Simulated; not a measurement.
# SiIr, r2SCAN: a self-consistent calculation at fixed positions

Program: an electronic-structure code (development build), plane waves with its own PAW datasets. The cell is a known structure type with other elements put in, at an estimated volume. It was generated, and needn't be a real material.

## Input

Lengths are in Å, energies in eV and positions fractional. Keys for the starting density, mixing and convergence are left out.

```yaml
crystal:
  lattice:
    - [2.94317089, 0.0, 0.0]
    - [0.0, 2.94317089, 0.0]
    - [0.0, 0.0, 2.94317089]
  atoms:
    - { symbol: Si, position: [0.0, 0.0, 0.0] }
    - { symbol: Ir, position: [0.5, 0.5, 0.5] }
kpoints:
  mp_grid: { grid: [6, 6, 6], shift: [0.0, 0.0, 0.0] }
magnetization:
  spin_polarized: false
scf:
  occupations: { method: fermi_dirac, width: 0.0346 }
  lower_state_search: "off"
hamiltonian:
  pseudopotentials: { kind: paw }
  xc: r2scan
basis:
  ecutwfc: 500
```

## Result

- Free energy: -12588.1452 eV per cell, -6294.0726 eV per atom (its zero depends on the PAW datasets)
- Energy extrapolated to zero smearing: -12588.1384 eV per cell
- Valence electrons: 21
- k-points at the start of the run: 20
- Spin: not polarised

Electrons near each atom are the smooth valence density's integral over a sphere (radii in Å: Si 1.40, Ir 1.40). The spheres may overlap, only waves up to 11 Å⁻¹ are summed, and the values aren't ionic charges.

| Atom | Electrons |
|---|---|
| Si 1 | 3.95 |
| Ir 2 | 16.40 |

Long-wave Fourier components of the smooth valence density, as the integral over the cell of the density times exp(-iG·r), in electrons:

| h k l | d, Å | Re | Im |
|---|---|---|---|
| 0 0 1 | 2.943 | -8.82 | 0.00 |
| 0 1 0 | 2.943 | -8.82 | 0.00 |
| 1 0 0 | 2.943 | -8.82 | 0.00 |
| 0 1 1 | 2.081 | 6.17 | 0.00 |
| 0 1 -1 | 2.081 | 6.17 | 0.00 |
| 1 0 1 | 2.081 | 6.17 | 0.00 |
| 1 0 -1 | 2.081 | 6.17 | 0.00 |
| 1 1 0 | 2.081 | 6.17 | 0.00 |
| 1 -1 0 | 2.081 | 6.17 | 0.00 |
| 1 1 1 | 1.699 | -4.20 | 0.00 |
| 1 1 -1 | 1.699 | -4.20 | 0.00 |
| 1 -1 1 | 1.699 | -4.20 | 0.00 |
| 1 -1 -1 | 1.699 | -4.20 | 0.00 |
| 0 0 2 | 1.472 | 2.49 | 0.00 |

This state isn't known to be the ground state.
